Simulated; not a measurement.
# Nd4Bi2Zn10, a composed functional: a self-consistent calculation at fixed positions

Program: an electronic-structure code (development build), plane waves with its own PAW datasets. The cell is a known structure type with other elements put in, at an estimated volume. It was generated, and needn't be a real material.

## Input

Lengths are in Å, energies in eV and positions fractional. Keys for the starting density, mixing and convergence are left out.

```yaml
crystal:
  lattice:
    - [4.567763, 0.0, 0.0]
    - [2.283881, -8.474599, 0.0]
    - [0.0, 0.0, -9.307173]
  atoms:
    - { symbol: Nd, position: [0.79598, 0.40804, 0.75] }
    - { symbol: Nd, position: [0.20402, 0.59196, 0.25] }
    - { symbol: Nd, position: [0.0, 0.0, 0.0] }
    - { symbol: Nd, position: [0.0, 0.0, 0.5] }
    - { symbol: Bi, position: [0.44534, 0.10932, 0.75] }
    - { symbol: Bi, position: [0.55466, 0.89068, 0.25] }
    - { symbol: Zn, position: [0.18592, 0.62816, 0.89153] }
    - { symbol: Zn, position: [0.81408, 0.37184, 0.39153] }
    - { symbol: Zn, position: [0.81408, 0.37184, 0.10847] }
    - { symbol: Zn, position: [0.18592, 0.62816, 0.60847] }
    - { symbol: Zn, position: [0.34439, 0.31122, 0.98261] }
    - { symbol: Zn, position: [0.65561, 0.68878, 0.48261] }
    - { symbol: Zn, position: [0.65561, 0.68878, 0.01739] }
    - { symbol: Zn, position: [0.34439, 0.31122, 0.51739] }
    - { symbol: Zn, position: [0.60514, 0.78972, 0.75] }
    - { symbol: Zn, position: [0.39486, 0.21028, 0.25] }
kpoints:
  mp_grid: { grid: [4, 2, 2], shift: [0.0, 0.5, 0.5] }
magnetization:
  spin_polarized: false
scf:
  occupations: { method: fermi_dirac }
  lower_state_search: standard
hamiltonian:
  pseudopotentials: { kind: paw }
  xc: { exchange: r2scan, correlation: pbe }
basis:
  ecutwfc: 500
```

## Result

- Free energy: -87441.3354 eV per cell, -5465.0835 eV per atom (its zero depends on the PAW datasets)
- Energy extrapolated to zero smearing: -87440.5703 eV per cell
- Valence electrons: 206
- k-points at the start of the run: 4
- Spin: not polarised

Electrons near each atom are the smooth valence density's integral over a sphere (radii in Å: Nd 1.40, Bi 1.40, Zn 1.40). The spheres may overlap, only waves up to 11 Å⁻¹ are summed, and the values aren't ionic charges.

| Atom | Electrons |
|---|---|
| Nd 1 | 11.47 |
| Nd 2 | 11.47 |
| Nd 3 | 11.45 |
| Nd 4 | 11.45 |
| Bi 5 | 13.06 |
| Bi 6 | 13.06 |
| Zn 7 | 11.25 |
| Zn 8 | 11.25 |
| Zn 9 | 11.25 |
| Zn 10 | 11.25 |
| Zn 11 | 11.30 |
| Zn 12 | 11.30 |
| Zn 13 | 11.30 |
| Zn 14 | 11.30 |
| Zn 15 | 11.20 |
| Zn 16 | 11.20 |

Long-wave Fourier components of the smooth valence density, as its integral over the cell times exp(-iG·r), in electrons:

| h k l | d, Å | Re | Im |
|---|---|---|---|
| 0 1 0 | 8.475 | -18.0 | 0.00 |
| 0 1 1 | 6.266 | -8.01 | 0.00 |
| 0 1 -1 | 6.266 | 8.01 | 0.00 |
| 0 0 2 | 4.654 | 5.46 | 0.00 |
| 1 0 0 | 4.410 | -18.8 | 0.00 |
| 1 1 0 | 4.410 | -18.8 | 0.00 |
| 0 2 0 | 4.237 | -17.6 | 0.00 |
| 0 1 2 | 4.079 | -8.06 | 0.00 |
| 0 1 -2 | 4.079 | -8.06 | 0.00 |
| 1 0 1 | 3.986 | 4.31 | 0.00 |
| 1 0 -1 | 3.986 | -4.31 | 0.00 |
| 1 1 1 | 3.986 | -4.31 | 0.00 |
| 1 1 -1 | 3.986 | 4.31 | 0.00 |
| 0 2 1 | 3.856 | 16.1 | 0.00 |

This state isn't known to be the ground state.
